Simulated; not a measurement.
# CoAg, a composed functional: a self-consistent calculation at fixed positions

Program: an electronic-structure code (development build), plane waves with its own PAW datasets. The system is an isolated atom, molecule or cluster in a periodic box.

## Input

Lengths are in Å, energies in eV and positions fractional. Keys for the starting density, mixing and convergence are left out.

```yaml
crystal:
  lattice:
    - [10.604213, 0.0, 0.0]
    - [0.0, 9.283482, 0.0]
    - [0.0, 0.0, 7.69397]
  atoms:
    - { symbol: Co, position: [0.644745863, 0.422894298, 0.482088239], spin: 3.0 }
    - { symbol: Ag, position: [0.355254137, 0.577105702, 0.517911761], spin: 1.0 }
kpoints:
  mp_grid: { grid: [1, 1, 1], shift: [0.0, 0.0, 0.0] }
magnetization:
  spin_polarized: true
scf:
  occupations: { method: gaussian, width: 0.1212 }
hamiltonian:
  pseudopotentials: { kind: paw }
  xc: { exchange: rpw86, correlation: lyp }
basis:
  ecutwfc: 420
```

## Result

- Free energy: -12781.6945 eV per cell, -6390.8472 eV per atom (its zero depends on the PAW datasets)
- Energy extrapolated to zero smearing: -12781.6726 eV per cell
- Valence electrons: 36
- k-points at the start of the run: 1
- Spin: collinear
- Total spin moment of the cell: about 2.3 μB

Electrons near each atom are the smooth valence density's integral over a sphere (radii in Å: Co 1.39, Ag 1.40). The spheres may overlap, only waves up to 11 Å⁻¹ are summed, and the values aren't ionic charges. The spin moments are the program's own, from other spheres that don't overlap.

| Atom | Electrons | Spin moment, μB |
|---|---|---|
| Co 1 | 15.71 | 2.33 |
| Ag 2 | 17.75 | -0.03 |

Long-wave Fourier components of the smooth valence density, as its integral over the cell times exp(-iG·r), in electrons:

| h k l | d, Å | Re | Im |
|---|---|---|---|
| 1 0 0 | 10.604 | -21.4 | -1.43 |
| 0 1 0 | 9.284 | -30.5 | 0.82 |
| 0 0 1 | 7.694 | -33.5 | 0.19 |
| 1 1 0 | 6.985 | 30.3 | 0.66 |
| 1 -1 0 | 6.985 | 6.02 | 1.55 |
| 1 0 1 | 6.228 | 22.8 | 1.07 |
| 1 0 -1 | 6.228 | 17.1 | 1.27 |
| 0 1 1 | 5.924 | 26.7 | -0.82 |
| 0 1 -1 | 5.924 | 30.1 | -0.53 |
| 2 0 0 | 5.302 | -7.59 | 1.25 |
| 1 1 1 | 5.172 | -29.8 | -0.40 |
| 1 1 -1 | 5.172 | -26.9 | -0.66 |
| 1 -1 1 | 5.172 | -9.05 | -1.23 |
| 1 -1 -1 | 5.172 | -2.15 | -1.27 |

This state isn't known to be the ground state.
